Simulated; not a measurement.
# As2CeFe2, revPBE: a self-consistent calculation at fixed positions

Program: an electronic-structure code (development build), plane waves with its own PAW datasets. The cell is a known structure type with other elements put in, at an estimated volume. It was generated, and needn't be a real material.

## Input

Lengths are in Å, energies in eV and positions fractional. Keys for the starting density, mixing and convergence are left out.

```yaml
crystal:
  lattice:
    - [2.08596725, 3.61300088, 0.0]
    - [-2.08596725, 3.61300088, 0.0]
    - [0.0, 0.0, 7.03107803]
  atoms:
    - { symbol: As, position: [0.3333, 0.3334, 0.26] }
    - { symbol: As, position: [0.6667, 0.6666, 0.74] }
    - { symbol: Ce, position: [0.0, 0.0, 0.0] }
    - { symbol: Fe, position: [0.3333, 0.3334, 0.62] }
    - { symbol: Fe, position: [0.6667, 0.6666, 0.38] }
kpoints:
  mp_grid: { grid: [5, 5, 3], shift: [0.0, 0.0, 0.0] }
magnetization:
  spin_polarized: false
scf:
  occupations: { method: fermi_dirac }
  lower_state_search: "off"
hamiltonian:
  pseudopotentials: { kind: paw }
  xc: revpbe
basis:
  ecutwfc: 420
```

## Result

- Free energy: -25272.2782 eV per cell, -5054.4556 eV per atom (its zero depends on the PAW datasets)
- Energy extrapolated to zero smearing: -25272.0489 eV per cell
- Valence electrons: 74
- k-points at the start of the run: 24
- Spin: not polarised

Electrons near each atom are the smooth valence density's integral over a sphere (radii in Å: As 1.40, Ce 1.40, Fe 1.40). The spheres may overlap, only waves up to 11 Å⁻¹ are summed, and the values aren't ionic charges.

| Atom | Electrons |
|---|---|
| As 1 | 14.21 |
| As 2 | 14.21 |
| Ce 3 | 9.30 |
| Fe 4 | 15.43 |
| Fe 5 | 15.43 |

Long-wave Fourier components of the smooth valence density, as its integral over the cell times exp(-iG·r), in electrons:

| h k l | d, Å | Re | Im |
|---|---|---|---|
| 0 0 1 | 7.031 | -13.7 | 0.00 |
| 0 1 0 | 3.613 | -17.8 | 0.00 |
| 1 0 0 | 3.613 | -17.8 | 0.00 |
| 1 1 0 | 3.613 | -17.8 | 0.00 |
| 0 0 2 | 3.515 | -14.6 | 0.00 |
| 0 1 1 | 3.214 | 10.3 | 0.00 |
| 0 1 -1 | 3.214 | 18.4 | 0.00 |
| 1 0 1 | 3.214 | 10.3 | 0.00 |
| 1 0 -1 | 3.214 | 18.3 | 0.00 |
| 1 1 1 | 3.214 | 18.3 | 0.00 |
| 1 1 -1 | 3.214 | 10.3 | 0.00 |
| 0 1 2 | 2.520 | -4.31 | 0.00 |
| 0 1 -2 | 2.520 | 27.1 | 0.00 |
| 1 0 2 | 2.520 | -4.33 | 0.00 |

This state isn't known to be the ground state.
